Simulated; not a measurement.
# Sc6CdTe, a composed functional: a self-consistent calculation at fixed positions

Program: an electronic-structure code (development build), plane waves with its own PAW datasets. The cell is a known structure type with other elements put in, at an estimated volume. It was generated, and needn't be a real material.

## Input

Lengths are in Å, energies in eV and positions fractional. Keys for the starting density, mixing and convergence are left out.

```yaml
crystal:
  lattice:
    - [6.039726, 0.0, 0.0]
    - [-3.019863, 5.230557, 0.0]
    - [-3.019863, 1.743519, 5.702868]
  atoms:
    - { symbol: Sc, position: [0.25, 0.083, 0.751] }
    - { symbol: Sc, position: [0.917, 0.416, 0.751] }
    - { symbol: Sc, position: [0.584, 0.75, 0.751] }
    - { symbol: Sc, position: [0.75, 0.917, 0.249] }
    - { symbol: Sc, position: [0.083, 0.584, 0.249] }
    - { symbol: Sc, position: [0.416, 0.25, 0.249] }
    - { symbol: Cd, position: [0.5, 0.5, 0.5] }
    - { symbol: Te, position: [0.0, 0.0, 0.0] }
kpoints:
  mp_grid: { grid: [4, 4, 3], shift: [0.5, 0.5, 0.0] }
magnetization:
  spin_polarized: false
scf:
  occupations: { method: fermi_dirac }
  lower_state_search: "off"
hamiltonian:
  pseudopotentials: { kind: paw }
  xc: { exchange: slater, correlation: pbe }
basis:
  ecutwfc: 420
```

## Result

- Free energy: -27230.5806 eV per cell, -3403.8226 eV per atom (its zero depends on the PAW datasets)
- Energy extrapolated to zero smearing: -27230.4280 eV per cell
- Valence electrons: 102
- k-points at the start of the run: 24
- Spin: not polarised

Electrons near each atom are the smooth valence density's integral over a sphere (radii in Å: Sc 1.40, Cd 1.40, Te 1.40). The spheres may overlap, only waves up to 11 Å⁻¹ are summed, and the values aren't ionic charges.

| Atom | Electrons |
|---|---|
| Sc 1 | 9.73 |
| Sc 2 | 9.73 |
| Sc 3 | 9.73 |
| Sc 4 | 9.73 |
| Sc 5 | 9.73 |
| Sc 6 | 9.73 |
| Cd 7 | 19.53 |
| Te 8 | 14.94 |

Long-wave Fourier components of the smooth valence density, as its integral over the cell times exp(-iG·r), in electrons:

| h k l | d, Å | Re | Im |
|---|---|---|---|
| 0 0 1 | 5.703 | -3.81 | 0.00 |
| 0 1 0 | 5.002 | -4.12 | 0.00 |
| 1 0 0 | 5.002 | -4.12 | 0.00 |
| 1 -1 -1 | 5.002 | -4.12 | 0.00 |
| 0 1 1 | 4.463 | 28.8 | 0.00 |
| 1 0 -1 | 4.463 | 28.8 | 0.00 |
| 1 -1 0 | 4.463 | 28.8 | 0.00 |
| 0 1 -1 | 3.311 | 24.3 | 0.00 |
| 1 0 1 | 3.311 | 24.3 | 0.00 |
| 1 -1 -2 | 3.311 | 24.3 | 0.00 |
| 1 1 0 | 3.020 | 4.01 | 0.00 |
| 1 -2 -1 | 3.020 | 4.01 | 0.00 |
| 2 -1 -1 | 3.020 | 4.01 | 0.00 |
| 0 1 2 | 2.863 | -4.00 | 0.00 |

This state isn't known to be the ground state.
